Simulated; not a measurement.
# Ag2P4Ce2, PBE: a self-consistent calculation at fixed positions

Program: an electronic-structure code (development build), plane waves with its own PAW datasets. The cell is a known structure type with other elements put in, then strained and with its atoms displaced. It was generated, and needn't be a real material.

## Input

Lengths are in Å, energies in eV and positions fractional. Keys for the starting density, mixing and convergence are left out.

```yaml
crystal:
  lattice:
    - [4.021866, -0.020714, -0.027478]
    - [-0.020714, 3.954567, -0.086231]
    - [-0.070932, -0.222597, 10.492965]
  atoms:
    - { symbol: Ag, position: [0.745022, 0.273338, 0.000119] }
    - { symbol: Ag, position: [0.215993, 0.740885, 0.991383] }
    - { symbol: P, position: [0.206412, 0.255544, 0.17757] }
    - { symbol: P, position: [0.72673, 0.744515, 0.834612] }
    - { symbol: Ce, position: [0.265739, 0.26881, 0.751883] }
    - { symbol: Ce, position: [0.790251, 0.766076, 0.273242] }
    - { symbol: P, position: [0.753902, 0.253852, 0.4962] }
    - { symbol: P, position: [0.261264, 0.746571, 0.475357] }
kpoints:
  mp_grid: { grid: [5, 5, 2], shift: [0.5, 0.0, 0.5] }
magnetization:
  spin_polarized: false
scf:
  occupations: { method: fermi_dirac }
  lower_state_search: "off"
hamiltonian:
  pseudopotentials: { kind: paw }
  xc: pbe
basis:
  ecutwfc: 420
```

## Result

- Free energy: -31359.9330 eV per cell, -3919.9916 eV per atom (its zero depends on the PAW datasets)
- Energy extrapolated to zero smearing: -31359.7236 eV per cell
- Valence electrons: 82
- k-points at the start of the run: 25
- Spin: not polarised

Electrons near each atom are the smooth valence density's integral over a sphere (radii in Å: Ag 1.40, P 1.39, Ce 1.40). The spheres may overlap, only waves up to 11 Å⁻¹ are summed, and the values aren't ionic charges.

| Atom | Electrons |
|---|---|
| Ag 1 | 18.23 |
| Ag 2 | 18.24 |
| P 3 | 4.53 |
| P 4 | 4.67 |
| Ce 5 | 9.32 |
| Ce 6 | 9.37 |
| P 7 | 4.17 |
| P 8 | 4.22 |

Long-wave Fourier components of the smooth valence density, as its integral over the cell times exp(-iG·r), in electrons:

| h k l | d, Å | Re | Im |
|---|---|---|---|
| 0 0 1 | 10.485 | 30.3 | 0.08 |
| 0 0 2 | 5.242 | 19.1 | 6.00 |
| 1 0 0 | 4.021 | 3.98 | 0.26 |
| 0 1 0 | 3.952 | -3.48 | 0.19 |
| 1 0 -1 | 3.772 | -5.48 | 2.57 |
| 0 1 -1 | 3.752 | -10.3 | 0.70 |
| 1 0 1 | 3.737 | 10.6 | -3.51 |
| 0 1 1 | 3.646 | 3.98 | -2.08 |
| 0 0 3 | 3.495 | 20.7 | 1.06 |
| 0 1 -2 | 3.223 | 4.18 | 0.40 |
| 1 0 -2 | 3.212 | 4.05 | 1.16 |
| 1 0 2 | 3.170 | -1.21 | 0.91 |
| 0 1 2 | 3.092 | -8.80 | 0.42 |
| 1 -1 0 | 2.834 | -15.8 | -3.76 |

This state isn't known to be the ground state.
